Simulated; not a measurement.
# Ag2F6Rb2, r2SCAN: a self-consistent calculation at fixed positions

Program: an electronic-structure code (development build), plane waves with its own PAW datasets. The cell is strained, with displaced atoms. It was generated, and needn't be a real material.

## Input

Lengths are in Å, energies in eV and positions fractional. Keys for the starting density, mixing and convergence are left out.

```yaml
crystal:
  lattice:
    - [-3.187532, 3.191584, 4.256675]
    - [3.18964, -3.193103, 4.259397]
    - [3.169887, 3.175458, -4.257815]
  atoms:
    - { symbol: Ag, position: [0.520225, 0.993218, 0.478807] }
    - { symbol: Ag, position: [0.996102, 0.531577, 0.513021] }
    - { symbol: F, position: [0.755306, 0.23193, 0.492827] }
    - { symbol: F, position: [0.236467, 0.737787, 0.46241] }
    - { symbol: Rb, position: [0.273555, 0.26755, 0.005178] }
    - { symbol: Rb, position: [0.753255, 0.773933, 0.998571] }
    - { symbol: F, position: [0.740881, 0.240758, 0.979274] }
    - { symbol: F, position: [0.230666, 0.264974, 0.501315] }
    - { symbol: F, position: [0.254695, 0.751878, 0.036222] }
    - { symbol: F, position: [0.777926, 0.743375, 0.467717] }
kpoints:
  mp_grid: { grid: [4, 4, 4], shift: [0.5, 0.0, 0.5] }
magnetization:
  spin_polarized: false
scf:
  occupations: { method: fermi_dirac, width: 0.1299 }
  lower_state_search: "off"
hamiltonian:
  pseudopotentials: { kind: paw }
  xc: r2scan
basis:
  ecutwfc: 500
```

## Result

- Free energy: -26624.9303 eV per cell, -2662.4930 eV per atom (its zero depends on the PAW datasets)
- Energy extrapolated to zero smearing: -26624.8598 eV per cell
- Valence electrons: 98
- k-points at the start of the run: 32
- Spin: not polarised

Electrons near each atom are the smooth valence density's integral over a sphere (radii in Å: Ag 1.40, F 0.96, Rb 1.40). The spheres may overlap, only waves up to 11 Å⁻¹ are summed, and the values aren't ionic charges.

| Atom | Electrons |
|---|---|
| Ag 1 | 18.08 |
| Ag 2 | 18.00 |
| F 3 | 6.72 |
| F 4 | 6.68 |
| Rb 5 | 7.45 |
| Rb 6 | 7.45 |
| F 7 | 6.66 |
| F 8 | 6.66 |
| F 9 | 6.71 |
| F 10 | 6.73 |

Long-wave Fourier components of the smooth valence density, as the integral over the cell of the density times exp(-iG·r), in electrons:

| h k l | d, Å | Re | Im |
|---|---|---|---|
| 0 1 -1 | 5.100 | -3.37 | -0.48 |
| 1 0 0 | 5.098 | 1.46 | 2.40 |
| 0 1 0 | 5.097 | 0.35 | 3.78 |
| 1 0 -1 | 5.094 | -2.05 | -5.18 |
| 1 -1 0 | 4.512 | -31.1 | 0.75 |
| 0 0 1 | 4.487 | -31.1 | -4.55 |
| 1 1 -1 | 4.258 | 30.5 | -2.81 |
| 1 -1 1 | 3.183 | 23.5 | 2.00 |
| 1 -1 -1 | 3.180 | 22.9 | -1.19 |
| 0 2 -1 | 3.098 | -22.3 | 4.54 |
| 2 0 -1 | 3.096 | -22.9 | 1.10 |
| 1 1 0 | 3.089 | -22.7 | 7.51 |
| 1 1 -2 | 3.088 | -22.1 | 8.46 |
| 1 -2 1 | 2.706 | 6.77 | -4.62 |

This state isn't known to be the ground state.
